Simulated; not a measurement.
# VSe6BrC2, r2SCAN: a self-consistent calculation at fixed positions

Program: an electronic-structure code (development build), plane waves with its own PAW datasets. The cell is a known structure type with other elements put in, then strained and with its atoms displaced. It was generated, and needn't be a real material.

## Input

Lengths are in Å, energies in eV and positions fractional. Keys for the starting density, mixing and convergence are left out.

```yaml
crystal:
  lattice:
    - [6.688822, -0.047209, 0.291312]
    - [3.38544, -5.387069, 0.188321]
    - [1.824424, 0.036706, -6.593086]
  atoms:
    - { symbol: V, position: [0.318287, 0.353768, 0.003062] }
    - { symbol: Se, position: [0.396221, 0.657346, 0.745546] }
    - { symbol: Se, position: [0.957798, 0.655717, 0.259302] }
    - { symbol: Br, position: [0.672201, 0.641746, 0.994974] }
    - { symbol: Se, position: [0.719964, 0.061511, 0.736244] }
    - { symbol: Se, position: [0.228987, 0.053005, 0.271059] }
    - { symbol: C, position: [0.054262, 0.994213, 0.834326] }
    - { symbol: C, position: [0.929801, 0.000592, 0.172363] }
    - { symbol: Se, position: [0.561419, 0.326426, 0.259016] }
    - { symbol: Se, position: [0.101314, 0.317388, 0.760763] }
kpoints:
  mp_grid: { grid: [3, 4, 3], shift: [0.5, 0.5, 0.0] }
magnetization:
  spin_polarized: false
scf:
  occupations: { method: fermi_dirac }
  lower_state_search: "off"
hamiltonian:
  pseudopotentials: { kind: paw }
  xc: r2scan
basis:
  ecutwfc: 500
```

## Result

- Free energy: -39074.1115 eV per cell, -3907.4112 eV per atom (its zero depends on the PAW datasets)
- Energy extrapolated to zero smearing: -39073.9844 eV per cell
- Valence electrons: 124
- k-points at the start of the run: 18
- Spin: not polarised

Electrons near each atom are the smooth valence density's integral over a sphere (radii in Å: V 1.40, Se 1.40, Br 1.40, C 1.06). The spheres may overlap, only waves up to 11 Å⁻¹ are summed, and the values aren't ionic charges.

| Atom | Electrons |
|---|---|
| V 1 | 11.94 |
| Se 2 | 14.84 |
| Se 3 | 14.89 |
| Br 4 | 5.98 |
| Se 5 | 14.78 |
| Se 6 | 14.71 |
| C 7 | 3.27 |
| C 8 | 3.24 |
| Se 9 | 14.83 |
| Se 10 | 14.84 |

Long-wave Fourier components of the smooth valence density, as its integral over the cell times exp(-iG·r), in electrons:

| h k l | d, Å | Re | Im |
|---|---|---|---|
| 0 0 1 | 6.666 | 16.5 | -0.07 |
| 1 1 0 | 5.618 | -0.09 | 12.1 |
| 1 0 0 | 5.529 | -1.07 | -13.0 |
| 0 1 0 | 5.363 | -4.82 | -16.2 |
| 1 1 1 | 4.753 | -0.55 | 10.6 |
| 1 0 1 | 4.742 | -2.89 | -10.0 |
| 0 1 -1 | 4.209 | -8.52 | -5.18 |
| 0 1 1 | 4.149 | -7.40 | -4.04 |
| 1 1 -1 | 3.950 | -8.64 | -1.59 |
| 1 0 -1 | 3.894 | -2.44 | -1.06 |
| 0 0 2 | 3.333 | -58.3 | 4.53 |
| 2 1 0 | 3.262 | -50.6 | 1.34 |
| 2 1 1 | 3.230 | 23.7 | 0.00 |
| 1 2 0 | 3.159 | 13.7 | -0.62 |

This state isn't known to be the ground state.
